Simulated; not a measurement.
# B3Ir4, r2SCAN: a self-consistent calculation at fixed positions

Program: an electronic-structure code (development build), plane waves with its own PAW datasets. The system is an isolated atom, molecule or cluster in a periodic box.

## Input

Lengths are in Å, energies in eV and positions fractional. Keys for the starting density, mixing and convergence are left out.

```yaml
crystal:
  lattice:
    - [16.029616, 0.0, 0.0]
    - [0.0, 16.029616, 0.0]
    - [0.0, 0.0, 16.029616]
  atoms:
    - { symbol: B, position: [0.5, 0.5, 0.5] }
    - { symbol: Ir, position: [0.58000339, 0.539112595, 0.592383328] }
    - { symbol: Ir, position: [0.438677352, 0.523074794, 0.389788311] }
    - { symbol: B, position: [0.518680742, 0.562187389, 0.702595017] }
    - { symbol: B, position: [0.344327152, 0.425811536, 0.398702492] }
    - { symbol: Ir, position: [0.5943502, 0.402736742, 0.491085819] }
    - { symbol: Ir, position: [0.424330542, 0.386698942, 0.491085819] }
kpoints:
  mp_grid: { grid: [1, 1, 1], shift: [0.0, 0.0, 0.0] }
magnetization:
  spin_polarized: false
scf:
  occupations: { method: fermi_dirac }
  lower_state_search: "off"
hamiltonian:
  pseudopotentials: { kind: paw }
  xc: r2scan
basis:
  ecutwfc: 500
```

## Result

- Free energy: -48243.9296 eV per cell, -6891.9899 eV per atom (its zero depends on the PAW datasets)
- Energy extrapolated to zero smearing: -48243.7832 eV per cell
- Valence electrons: 77
- k-points at the start of the run: 1
- Spin: not polarised

Electrons near each atom are the smooth valence density's integral over a sphere (radii in Å: B 1.15, Ir 1.40). The spheres may overlap, only waves up to 11 Å⁻¹ are summed, and the values aren't ionic charges.

| Atom | Electrons |
|---|---|
| B 1 | 3.02 |
| Ir 2 | 15.93 |
| Ir 3 | 15.84 |
| B 4 | 2.25 |
| B 5 | 2.48 |
| Ir 6 | 15.68 |
| Ir 7 | 15.85 |

Long-wave Fourier components of the smooth valence density, as its integral over the cell times exp(-iG·r), in electrons:

| h k l | d, Å | Re | Im |
|---|---|---|---|
| 0 0 1 | 16.030 | -66.0 | -2.25 |
| 0 1 0 | 16.030 | -67.1 | -14.2 |
| 1 0 0 | 16.030 | -66.0 | 1.27 |
| 0 1 1 | 11.335 | 53.3 | 17.5 |
| 0 1 -1 | 11.335 | 60.7 | 13.5 |
| 1 0 1 | 11.335 | 46.7 | -0.05 |
| 1 0 -1 | 11.335 | 66.3 | -3.14 |
| 1 1 0 | 11.335 | 55.9 | 9.75 |
| 1 -1 0 | 11.335 | 59.6 | -12.8 |
| 1 1 1 | 9.255 | -35.3 | -13.3 |
| 1 1 -1 | 9.255 | -59.7 | -8.37 |
| 1 -1 1 | 9.255 | -44.0 | 13.9 |
| 1 -1 -1 | 9.255 | -56.5 | 14.9 |
| 0 0 2 | 8.015 | 41.5 | 5.64 |

This state isn't known to be the ground state.
